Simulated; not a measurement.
# Au4Pt2As4, PBE: a self-consistent calculation at fixed positions

Program: an electronic-structure code (development build), plane waves with its own PAW datasets. The cell is a known structure type with other elements put in, then strained and with its atoms displaced. It was generated, and needn't be a real material.

## Input

Lengths are in Å, energies in eV and positions fractional. Keys for the starting density, mixing and convergence are left out.

```yaml
crystal:
  lattice:
    - [3.1608, -0.002592, 0.007947]
    - [1.584953, -5.512753, -0.061021]
    - [-0.027547, -0.128239, -11.020162]
  atoms:
    - { symbol: Au, position: [0.142003, 0.558949, 0.7329] }
    - { symbol: Au, position: [0.814072, 0.423804, 0.257711] }
    - { symbol: Au, position: [0.996819, 0.000301, 0.989549] }
    - { symbol: Au, position: [0.053745, 0.997744, 0.500741] }
    - { symbol: Pt, position: [0.462898, 0.098517, 0.738174] }
    - { symbol: Pt, position: [0.405965, 0.957413, 0.256672] }
    - { symbol: As, position: [0.221139, 0.622639, 0.95634] }
    - { symbol: As, position: [0.810234, 0.356642, 0.47159] }
    - { symbol: As, position: [0.813106, 0.406208, 0.043549] }
    - { symbol: As, position: [0.138457, 0.613417, 0.559656] }
kpoints:
  mp_grid: { grid: [6, 3, 2], shift: [0.0, 0.0, 0.0] }
magnetization:
  spin_polarized: false
scf:
  occupations: { method: fermi_dirac }
  lower_state_search: "off"
hamiltonian:
  pseudopotentials: { kind: paw }
  xc: pbe
basis:
  ecutwfc: 420
```

## Result

- Free energy: -97056.6704 eV per cell, -9705.6670 eV per atom (its zero depends on the PAW datasets)
- Energy extrapolated to zero smearing: -97056.5857 eV per cell
- Valence electrons: 172
- k-points at the start of the run: 20
- Spin: not polarised

Electrons near each atom are the smooth valence density's integral over a sphere (radii in Å: Au 1.40, Pt 1.40, As 1.40). The spheres may overlap, only waves up to 11 Å⁻¹ are summed, and the values aren't ionic charges.

| Atom | Electrons |
|---|---|
| Au 1 | 18.56 |
| Au 2 | 17.96 |
| Au 3 | 18.19 |
| Au 4 | 18.48 |
| Pt 5 | 16.70 |
| Pt 6 | 16.62 |
| As 7 | 15.15 |
| As 8 | 15.30 |
| As 9 | 14.90 |
| As 10 | 15.84 |

Long-wave Fourier components of the smooth valence density, as its integral over the cell times exp(-iG·r), in electrons:

| h k l | d, Å | Re | Im |
|---|---|---|---|
| 0 0 1 | 11.018 | -4.72 | 3.88 |
| 0 1 0 | 5.510 | -7.87 | -6.13 |
| 0 0 2 | 5.509 | 13.8 | -5.20 |
| 0 1 1 | 4.975 | -10.9 | 0.28 |
| 0 1 -1 | 4.883 | 7.85 | 7.18 |
| 0 1 2 | 3.942 | 2.58 | 11.2 |
| 0 1 -2 | 3.851 | 0.37 | -2.71 |
| 0 0 3 | 3.673 | 11.3 | 8.07 |
| 0 1 3 | 3.090 | -23.0 | 5.83 |
| 1 1 0 | 3.040 | 15.8 | -8.37 |
| 1 0 0 | 3.037 | 31.2 | -9.65 |
| 0 1 -3 | 3.023 | 14.8 | 2.88 |
| 1 0 -1 | 2.936 | -28.8 | -0.79 |
| 1 1 1 | 2.931 | -40.1 | -5.20 |

This state isn't known to be the ground state.
